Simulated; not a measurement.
# Br2O4U2, PBE: a self-consistent calculation at fixed positions

Program: an electronic-structure code (development build), plane waves with its own PAW datasets. The cell matches entry 2106379 of the Crystallography Open Database, at 1.021 times its volume per atom.

## Input

Lengths are in Å, energies in eV and positions fractional. Keys for the starting density, mixing and convergence are left out.

```yaml
crystal:
  lattice:
    - [4.134494, 0.0, 0.0]
    - [2.067247, -10.170089, 0.0]
    - [0.0, 0.0, -4.007619]
  atoms:
    - { symbol: Br, position: [0.18534, 0.62932, 0.75] }
    - { symbol: Br, position: [0.81466, 0.37068, 0.25] }
    - { symbol: O, position: [0.03554, 0.92892, 0.75] }
    - { symbol: O, position: [0.96446, 0.07108, 0.25] }
    - { symbol: U, position: [0.92182, 0.15636, 0.75] }
    - { symbol: U, position: [0.07818, 0.84364, 0.25] }
    - { symbol: O, position: [0.41922, 0.16156, 0.75] }
    - { symbol: O, position: [0.58078, 0.83844, 0.25] }
kpoints:
  mp_grid: { grid: [5, 2, 5], shift: [0.0, 0.0, 0.5] }
magnetization:
  spin_polarized: false
scf:
  occupations: { method: fermi_dirac }
  lower_state_search: "off"
hamiltonian:
  pseudopotentials: { kind: paw }
  xc: pbe
basis:
  ecutwfc: 420
```

## Result

- Free energy: -36028.4562 eV per cell, -4503.5570 eV per atom (its zero depends on the PAW datasets)
- Energy extrapolated to zero smearing: -36028.2243 eV per cell
- Valence electrons: 66
- k-points at the start of the run: 18
- Spin: not polarised

Electrons near each atom are the smooth valence density's integral over a sphere (radii in Å: Br 1.40, O 0.95, U 1.40). The spheres may overlap, only waves up to 11 Å⁻¹ are summed, and the values aren't ionic charges.

| Atom | Electrons |
|---|---|
| Br 1 | 6.07 |
| Br 2 | 6.07 |
| O 3 | 5.75 |
| O 4 | 5.75 |
| U 5 | 11.16 |
| U 6 | 11.16 |
| O 7 | 5.75 |
| O 8 | 5.75 |

Long-wave Fourier components of the smooth valence density, as the integral over the cell of the density times exp(-iG·r), in electrons:

| h k l | d, Å | Re | Im |
|---|---|---|---|
| 0 1 0 | 10.170 | 21.8 | 0.00 |
| 0 2 0 | 5.085 | -5.90 | 0.00 |
| 1 0 0 | 4.052 | 18.4 | 0.00 |
| 1 1 0 | 4.052 | 18.4 | 0.00 |
| 0 1 1 | 3.729 | 10.4 | 0.00 |
| 0 1 -1 | 3.729 | -10.4 | 0.00 |
| 1 2 0 | 3.530 | 1.65 | 0.00 |
| 1 -1 0 | 3.530 | 1.65 | 0.00 |
| 0 3 0 | 3.390 | -14.7 | 0.00 |
| 0 2 1 | 3.148 | 18.1 | 0.00 |
| 0 2 -1 | 3.148 | -18.1 | 0.00 |
| 1 3 0 | 2.900 | 7.84 | 0.00 |
| 1 -2 0 | 2.900 | 7.84 | 0.00 |
| 1 0 1 | 2.849 | 6.17 | 0.00 |

This state isn't known to be the ground state.
